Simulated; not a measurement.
# YC2, B3LYP: a self-consistent calculation at fixed positions

Program: an electronic-structure code (development build), plane waves with its own PAW datasets. The cell matches entry 1532420 of the Crystallography Open Database, at 0.978 times its volume per atom.

## Input

Lengths are in Å, energies in eV and positions fractional. Keys for the starting density, mixing and convergence are left out.

```yaml
crystal:
  lattice:
    - [0.0, 3.649271, 0.0]
    - [3.649271, 0.0, 0.0]
    - [1.824636, 1.824636, -3.070684]
  atoms:
    - { symbol: "Y", position: [0.0, 0.0, 0.0] }
    - { symbol: C, position: [0.3951, 0.3951, 0.2098] }
    - { symbol: C, position: [0.6049, 0.6049, 0.7902] }
kpoints:
  mp_grid: { grid: [4, 4, 4], shift: [0, 0, 0] }
magnetization:
  spin_polarized: false
scf:
  occupations: { method: gaussian, width: 0.036 }
hamiltonian:
  pseudopotentials: { kind: paw }
  xc: b3lyp
basis:
  ecutwfc: 420
```

## Result

The hybrid ran on the mesh above. Its free energy and density were then corrected to a 6×6×6 mesh, by adding the change that a BLYP run showed between the two meshes.

- Free energy: -4365.4378 eV per cell, -1455.1459 eV per atom (its zero depends on the PAW datasets)
- Valence electrons: 19
- k-points at the start of the run: 13
- Spin: not polarised

Electrons near each atom are the smooth valence density's integral over a sphere (radii in Å: Y 1.40, C 1.06). The spheres may overlap, only waves up to 11 Å⁻¹ are summed, and the values aren't ionic charges.

| Atom | Electrons |
|---|---|
| Y 1 | 8.92 |
| C 2 | 4.31 |
| C 3 | 4.31 |

Long-wave Fourier components of the smooth valence density, as its integral over the cell times exp(-iG·r), in electrons:

| h k l | d, Å | Re | Im |
|---|---|---|---|
| 0 1 0 | 3.137 | 1.57 | 0.00 |
| 0 1 1 | 3.137 | 1.57 | 0.00 |
| 1 0 0 | 3.137 | 1.57 | 0.00 |
| 1 0 1 | 3.137 | 1.57 | 0.00 |
| 0 0 1 | 3.071 | 6.31 | 0.00 |
| 1 1 1 | 2.580 | 8.49 | 0.00 |
| 1 -1 0 | 2.580 | 8.49 | 0.00 |
| 1 1 0 | 1.976 | 3.36 | 0.00 |
| 1 -1 1 | 1.976 | 3.36 | 0.00 |
| 1 -1 -1 | 1.976 | 3.36 | 0.00 |
| 1 1 2 | 1.976 | 3.36 | 0.00 |
| 0 2 1 | 1.825 | 4.31 | 0.00 |
| 2 0 1 | 1.825 | 4.31 | 0.00 |
| 0 1 2 | 1.785 | 2.80 | 0.00 |

This state isn't known to be the ground state.
